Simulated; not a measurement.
# Ce3GaI3, r2SCAN with spin-orbit coupling: a self-consistent calculation at fixed positions

Program: an electronic-structure code (development build), plane waves with its own PAW datasets. The cell is a known structure type with other elements put in, then strained and with its atoms displaced. It was generated, and needn't be a real material.

## Input

Lengths are in Å, energies in eV and positions fractional. Keys for the starting density, mixing and convergence are left out.

```yaml
crystal:
  lattice:
    - [6.293986, 0.181356, 0.010383]
    - [0.181356, 6.469925, -0.127034]
    - [0.010383, -0.127034, 6.40675]
  atoms:
    - { symbol: Ce, position: [0.492063, 0.485572, 0.005023] }
    - { symbol: Ce, position: [0.001969, 0.50274, 0.509392] }
    - { symbol: Ce, position: [0.487015, 0.978458, 0.519688] }
    - { symbol: Ga, position: [0.4817, 0.516308, 0.512503] }
    - { symbol: I, position: [0.485645, 0.998695, 0.014061] }
    - { symbol: I, position: [0.002406, 0.512551, 0.003012] }
    - { symbol: I, position: [0.005419, 0.977685, 0.484853] }
kpoints:
  mp_grid: { grid: [3, 3, 3], shift: [0.0, 0.0, 0.5] }
magnetization:
  noncollinear: true
  spin_orbit: true
scf:
  occupations: { method: fermi_dirac, width: 0.011 }
hamiltonian:
  pseudopotentials: { kind: paw_fr }
  xc: r2scan
basis:
  ecutwfc: 500
```

## Result

- Free energy: -46067.3916 eV per cell, -6581.0559 eV per atom (its zero depends on the PAW datasets)
- Energy extrapolated to zero smearing: -46067.3811 eV per cell
- Valence electrons: 100
- k-points at the start of the run: 14
- Spin: spinor wavefunctions, with every site's spin moment under 0.01 μB

Electrons near each atom are the smooth valence density's integral over a sphere (radii in Å: Ce 1.40, Ga 1.40, I 1.40). The spheres may overlap, only waves up to 11 Å⁻¹ are summed, and the values aren't ionic charges.

| Atom | Electrons |
|---|---|
| Ce 1 | 9.26 |
| Ce 2 | 9.27 |
| Ce 3 | 9.27 |
| Ga 4 | 12.00 |
| I 5 | 15.18 |
| I 6 | 15.19 |
| I 7 | 15.19 |

Long-wave Fourier components of the smooth valence density, as its integral over the cell times exp(-iG·r), in electrons:

| h k l | d, Å | Re | Im |
|---|---|---|---|
| 0 1 0 | 6.458 | -6.64 | 5.22 |
| 0 0 1 | 6.403 | -6.41 | -0.64 |
| 1 0 0 | 6.286 | -6.32 | -4.81 |
| 0 1 -1 | 4.640 | -9.50 | -1.37 |
| 1 1 0 | 4.638 | -9.65 | 1.18 |
| 1 0 1 | 4.497 | -9.46 | -0.79 |
| 1 0 -1 | 4.475 | -9.45 | 2.11 |
| 0 1 1 | 4.460 | -9.19 | -5.95 |
| 1 -1 0 | 4.382 | -9.60 | -1.76 |
| 1 1 -1 | 3.801 | -27.7 | 0.98 |
| 1 1 1 | 3.713 | -27.1 | 0.23 |
| 1 -1 1 | 3.668 | -27.3 | -2.73 |
| 1 -1 -1 | 3.566 | -26.1 | -1.98 |
| 0 2 0 | 3.229 | 55.9 | 1.56 |

A later search on this cell and these settings reached a state 236 meV per atom lower, so the state above isn't the ground state. An open f shell has many self-consistent states, and a run often ends in a higher one.
